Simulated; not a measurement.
# C4O7, PBE: a self-consistent calculation at fixed positions

Program: an electronic-structure code (development build), plane waves with its own PAW datasets. The cell is a crystal's, with a point defect. It was generated, and needn't be a real material.

## Input

Lengths are in Å, energies in eV and positions fractional. Keys for the starting density, mixing and convergence are left out.

```yaml
crystal:
  lattice:
    - [5.750698, 0.023752, 0.109548]
    - [0.023752, 5.688485, -0.039756]
    - [0.109548, -0.039756, 5.706734]
  atoms:
    - { symbol: C, position: [0.993531, 0.994363, 0.000134] }
    - { symbol: C, position: [0.502839, 0.982379, 0.493445] }
    - { symbol: C, position: [0.485641, 0.501864, 0.009048] }
    - { symbol: C, position: [0.010333, 0.496835, 0.490225] }
    - { symbol: O, position: [0.182803, 0.174063, 0.157289] }
    - { symbol: O, position: [0.318364, 0.817719, 0.682686] }
    - { symbol: O, position: [0.676298, 0.330094, 0.842408] }
    - { symbol: O, position: [0.836357, 0.659915, 0.344532] }
    - { symbol: O, position: [0.827787, 0.830009, 0.83696] }
    - { symbol: O, position: [0.679989, 0.175685, 0.307583] }
    - { symbol: O, position: [0.342774, 0.679095, 0.173241] }
kpoints:
  mp_grid: { grid: [3, 3, 3], shift: [0.5, 0.0, 0.0] }
magnetization:
  spin_polarized: false
scf:
  occupations: { method: fermi_dirac }
  lower_state_search: "off"
hamiltonian:
  pseudopotentials: { kind: paw }
  xc: pbe
basis:
  ecutwfc: 420
```

## Result

- Free energy: -4936.8604 eV per cell, -448.8055 eV per atom (its zero depends on the PAW datasets)
- Energy extrapolated to zero smearing: -4936.8487 eV per cell
- Valence electrons: 58
- k-points at the start of the run: 14
- Spin: not polarised

Electrons near each atom are the smooth valence density's integral over a sphere (radii in Å: C 1.06, O 0.95). The spheres may overlap, only waves up to 11 Å⁻¹ are summed, and the values aren't ionic charges.

| Atom | Electrons |
|---|---|
| C 1 | 3.03 |
| C 2 | 2.89 |
| C 3 | 3.16 |
| C 4 | 3.01 |
| O 5 | 5.22 |
| O 6 | 5.21 |
| O 7 | 5.23 |
| O 8 | 5.34 |
| O 9 | 5.27 |
| O 10 | 5.18 |
| O 11 | 5.33 |

Long-wave Fourier components of the smooth valence density, as its integral over the cell times exp(-iG·r), in electrons:

| h k l | d, Å | Re | Im |
|---|---|---|---|
| 1 0 0 | 5.747 | -2.38 | 4.57 |
| 0 0 1 | 5.703 | 4.09 | -5.36 |
| 0 1 0 | 5.688 | 1.87 | 5.22 |
| 1 0 1 | 4.128 | -3.17 | -2.98 |
| 1 1 0 | 4.061 | 5.30 | -0.30 |
| 0 1 -1 | 4.056 | 4.76 | -5.46 |
| 1 -1 0 | 4.025 | -3.21 | -3.55 |
| 0 1 1 | 3.999 | -4.33 | -1.03 |
| 1 0 -1 | 3.973 | 2.92 | -0.67 |
| 1 -1 1 | 3.347 | 16.4 | 0.10 |
| 1 1 1 | 3.335 | 10.4 | 4.28 |
| 1 1 -1 | 3.282 | 10.7 | -3.74 |
| 1 -1 -1 | 3.233 | 9.84 | 3.04 |
| 2 0 0 | 2.874 | -9.00 | 4.54 |

This state isn't known to be the ground state.
